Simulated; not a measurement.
# Zn2W2O8, r2SCAN: a self-consistent calculation at fixed positions

Program: an electronic-structure code (development build), plane waves with its own PAW datasets. The cell is strained, with displaced atoms. It was generated, and needn't be a real material.

## Input

Lengths are in Å, energies in eV and positions fractional. Keys for the starting density, mixing and convergence are left out.

```yaml
crystal:
  lattice:
    - [4.80124087, -0.04407447, -0.01104212]
    - [-0.05372212, 5.69506933, 0.01195267]
    - [-0.0672352, 0.01080514, 5.03487169]
  atoms:
    - { symbol: Zn, position: [0.49471982, 0.68120872, 0.25006936] }
    - { symbol: Zn, position: [0.51251021, 0.31728673, 0.7629452] }
    - { symbol: W, position: [0.0152735, 0.21651042, 0.21757405] }
    - { symbol: W, position: [0.97685042, 0.82811304, 0.75658988] }
    - { symbol: O, position: [0.23196656, 0.35697073, 0.39979745] }
    - { symbol: O, position: [0.75359528, 0.36777062, 0.11192415] }
    - { symbol: O, position: [0.75093539, 0.63523353, 0.6193235] }
    - { symbol: O, position: [0.25358106, 0.67393002, 0.88710326] }
    - { symbol: O, position: [0.19653823, 0.89769979, 0.4892095] }
    - { symbol: O, position: [0.80157541, 0.89812488, 0.04078584] }
    - { symbol: O, position: [0.80444278, 0.120571, 0.52978595] }
    - { symbol: O, position: [0.19177883, 0.11453912, 0.96933961] }
kpoints:
  mp_grid: { grid: [4, 3, 4], shift: [0.5, 0.0, 0.5] }
magnetization:
  spin_polarized: false
scf:
  occupations: { method: fermi_dirac }
  lower_state_search: "off"
hamiltonian:
  pseudopotentials: { kind: paw }
  xc: r2scan
basis:
  ecutwfc: 500
```

## Result

- Free energy: -31992.9781 eV per cell, -2666.0815 eV per atom (its zero depends on the PAW datasets)
- Energy extrapolated to zero smearing: -31992.9781 eV per cell
- Valence electrons: 100
- k-points at the start of the run: 24
- Spin: not polarised

Electrons near each atom are the smooth valence density's integral over a sphere (radii in Å: Zn 1.40, W 1.40, O 0.95). The spheres may overlap, only waves up to 11 Å⁻¹ are summed, and the values aren't ionic charges.

| Atom | Electrons |
|---|---|
| Zn 1 | 10.92 |
| Zn 2 | 10.99 |
| W 3 | 15.64 |
| W 4 | 14.97 |
| O 5 | 6.08 |
| O 6 | 6.05 |
| O 7 | 5.94 |
| O 8 | 5.87 |
| O 9 | 5.87 |
| O 10 | 5.95 |
| O 11 | 5.78 |
| O 12 | 6.09 |

Long-wave Fourier components of the smooth valence density, as its integral over the cell times exp(-iG·r), in electrons:

| h k l | d, Å | Re | Im |
|---|---|---|---|
| 0 1 0 | 5.694 | 2.72 | -1.21 |
| 0 0 1 | 5.035 | 2.96 | 1.06 |
| 1 0 0 | 4.800 | 8.29 | 1.09 |
| 0 1 1 | 3.780 | -6.60 | 1.73 |
| 0 1 -1 | 3.764 | 8.15 | -3.79 |
| 1 -1 0 | 3.704 | 18.4 | 0.78 |
| 1 1 0 | 3.637 | 17.8 | -2.93 |
| 1 0 -1 | 3.502 | 2.75 | 0.55 |
| 1 0 1 | 3.447 | -1.14 | 0.21 |
| 1 -1 -1 | 3.005 | -27.6 | -1.09 |
| 1 -1 1 | 2.963 | 29.2 | 1.43 |
| 1 1 -1 | 2.961 | 27.8 | -3.56 |
| 1 1 1 | 2.935 | -25.4 | 2.17 |
| 0 2 0 | 2.847 | -21.9 | 3.12 |

This state isn't known to be the ground state.
